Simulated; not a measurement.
# Ti2Ag4Cl8, r2SCAN: a self-consistent calculation at fixed positions

Program: an electronic-structure code (development build), plane waves with its own PAW datasets. The cell is a known structure type with other elements put in, then strained and with its atoms displaced. It was generated, and needn't be a real material.

## Input

Lengths are in Å, energies in eV and positions fractional. Keys for the starting density, mixing and convergence are left out.

```yaml
crystal:
  lattice:
    - [-0.03707, 5.600005, 5.588121]
    - [5.63793, -0.056833, 5.607884]
    - [5.634349, 5.616187, -0.053252]
  atoms:
    - { symbol: Ti, position: [0.969216, 0.017806, 0.021075] }
    - { symbol: Ti, position: [0.250369, 0.273022, 0.254947] }
    - { symbol: Ag, position: [0.632839, 0.649709, 0.598092] }
    - { symbol: Ag, position: [0.131168, 0.639001, 0.601792] }
    - { symbol: Ag, position: [0.635454, 0.63342, 0.115028] }
    - { symbol: Ag, position: [0.621525, 0.117177, 0.616897] }
    - { symbol: Cl, position: [0.340798, 0.375098, 0.372066] }
    - { symbol: Cl, position: [0.356287, 0.884744, 0.873619] }
    - { symbol: Cl, position: [0.362887, 0.345933, 0.903303] }
    - { symbol: Cl, position: [0.907324, 0.338939, 0.8611] }
    - { symbol: Cl, position: [0.911707, 0.368788, 0.365614] }
    - { symbol: Cl, position: [0.855914, 0.922778, 0.893291] }
    - { symbol: Cl, position: [0.366694, 0.904301, 0.349407] }
    - { symbol: Cl, position: [0.879978, 0.877366, 0.347221] }
kpoints:
  mp_grid: { grid: [3, 3, 3], shift: [0.0, 0.5, 0.0] }
magnetization:
  spin_polarized: false
scf:
  occupations: { method: fermi_dirac, width: 0.0706 }
  lower_state_search: "off"
hamiltonian:
  pseudopotentials: { kind: paw }
  xc: r2scan
basis:
  ecutwfc: 500
```

## Result

- Free energy: -44103.0780 eV per cell, -3150.2199 eV per atom (its zero depends on the PAW datasets)
- Energy extrapolated to zero smearing: -44102.9861 eV per cell
- Valence electrons: 156
- k-points at the start of the run: 14
- Spin: not polarised

Electrons near each atom are the smooth valence density's integral over a sphere (radii in Å: Ti 1.40, Ag 1.40, Cl 1.28). The spheres may overlap, only waves up to 11 Å⁻¹ are summed, and the values aren't ionic charges.

| Atom | Electrons |
|---|---|
| Ti 1 | 11.37 |
| Ti 2 | 11.42 |
| Ag 3 | 17.81 |
| Ag 4 | 17.83 |
| Ag 5 | 17.80 |
| Ag 6 | 17.82 |
| Cl 7 | 6.42 |
| Cl 8 | 6.19 |
| Cl 9 | 6.22 |
| Cl 10 | 6.31 |
| Cl 11 | 6.27 |
| Cl 12 | 6.29 |
| Cl 13 | 6.21 |
| Cl 14 | 6.34 |

Long-wave Fourier components of the smooth valence density, as its integral over the cell times exp(-iG·r), in electrons:

| h k l | d, Å | Re | Im |
|---|---|---|---|
| 0 1 0 | 6.542 | -6.86 | 12.5 |
| 0 0 1 | 6.536 | -15.0 | 6.11 |
| 1 0 0 | 6.511 | -10.1 | 13.0 |
| 1 1 1 | 6.454 | -6.94 | -12.3 |
| 0 1 1 | 5.654 | 3.79 | -0.90 |
| 1 0 1 | 5.636 | -0.49 | 0.89 |
| 1 1 0 | 5.624 | -7.18 | 2.21 |
| 0 1 -1 | 4.007 | 16.8 | -8.52 |
| 1 -1 0 | 4.006 | 17.0 | 8.60 |
| 1 0 -1 | 4.000 | 16.8 | 4.79 |
| 1 1 2 | 3.977 | 17.3 | 1.17 |
| 1 2 1 | 3.976 | 18.2 | -4.41 |
| 2 1 1 | 3.955 | 17.6 | 2.34 |
| 1 -1 1 | 3.416 | 28.3 | -26.6 |

This state isn't known to be the ground state.
